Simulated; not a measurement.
# F6PtMn, r2SCAN with spin-orbit coupling: a self-consistent calculation at fixed positions

Program: an electronic-structure code (development build), plane waves with its own PAW datasets. The cell is strained, with displaced atoms. It was generated, and needn't be a real material.

## Input

Lengths are in Å, energies in eV and positions fractional. Keys for the starting density, mixing and convergence are left out.

```yaml
crystal:
  lattice:
    - [5.216836, -0.001915, 0.006161]
    - [-2.610077, 4.509204, -0.003516]
    - [0.006847, -3.005963, 4.906194]
  atoms:
    - { symbol: F, position: [0.182855, 0.863211, 0.751279] }
    - { symbol: F, position: [0.880492, 0.118038, 0.780441] }
    - { symbol: F, position: [0.666645, 0.548789, 0.780213] }
    - { symbol: F, position: [0.774068, 0.108681, 0.205941] }
    - { symbol: F, position: [0.177095, 0.898401, 0.209826] }
    - { symbol: F, position: [0.373077, 0.52477, 0.262686] }
    - { symbol: Pt, position: [0.99757, 0.953687, 0.949592] }
    - { symbol: Mn, position: [0.459239, 0.982287, 0.496181], spin: 4.5, spin_axis: [1.0, -0.00037, 0.00118] }
kpoints:
  mp_grid: { grid: [4, 5, 4], shift: [0.5, 0.0, 0.0] }
magnetization:
  noncollinear: true
  spin_orbit: true
scf:
  occupations: { method: fermi_dirac }
hamiltonian:
  pseudopotentials: { kind: paw_fr }
  xc: r2scan
total_charge: -1
basis:
  ecutwfc: 500
```

## Result

- Free energy: -21259.6864 eV per cell, -2657.4608 eV per atom (its zero depends on the PAW datasets)
- Energy extrapolated to zero smearing: -21259.6847 eV per cell
- Valence electrons: 76
- k-points at the start of the run: 80
- Spin: spinor wavefunctions
- Total spin moment of the cell: about (4.0, 0.0, 0.0) μB

Electrons near each atom are the smooth valence density's integral over a sphere (radii in Å: F 0.96, Pt 1.40, Mn 1.40). The spheres may overlap, only waves up to 11 Å⁻¹ are summed, and the values aren't ionic charges. The spin moments are the program's own, under a smooth weight round each atom that overlaps its neighbours', so an atom can show some of a neighbour's spin and they needn't add up to the total.

| Atom | Electrons | Spin moment (x, y, z), μB |
|---|---|---|
| F 1 | 7.28 | 0.06, 0.00, 0.00 |
| F 2 | 6.86 | -0.04, 0.00, 0.00 |
| F 3 | 7.02 | -0.08, 0.00, 0.00 |
| F 4 | 6.77 | 0.04, 0.00, 0.00 |
| F 5 | 6.83 | 0.18, -0.01, 0.00 |
| F 6 | 6.77 | 0.20, 0.00, 0.00 |
| Pt 7 | 19.63 | -0.50, 0.00, 0.01 |
| Mn 8 | 14.25 | 4.21, 0.00, 0.01 |

Long-wave Fourier components of the smooth valence density, as its integral over the cell times exp(-iG·r), in electrons:

| h k l | d, Å | Re | Im |
|---|---|---|---|
| 0 0 1 | 4.906 | 6.50 | 4.14 |
| 1 0 0 | 4.318 | 5.22 | -2.74 |
| 1 -1 0 | 4.316 | 2.96 | -4.55 |
| 0 1 -1 | 4.311 | 6.06 | -1.42 |
| 1 -1 1 | 3.853 | 31.5 | 5.17 |
| 1 0 -1 | 3.845 | 32.6 | -3.38 |
| 0 1 0 | 3.844 | 29.9 | 7.92 |
| 1 0 1 | 2.855 | 14.0 | 12.2 |
| 0 1 -2 | 2.851 | 14.9 | -0.23 |
| 1 -1 -1 | 2.850 | 11.2 | -7.09 |
| 2 -1 0 | 2.608 | 2.06 | 2.02 |
| 1 -2 1 | 2.605 | 4.18 | -2.68 |
| 1 1 -1 | 2.603 | 11.0 | 3.39 |
| 1 -1 2 | 2.469 | -3.59 | 4.62 |

This state isn't known to be the ground state.
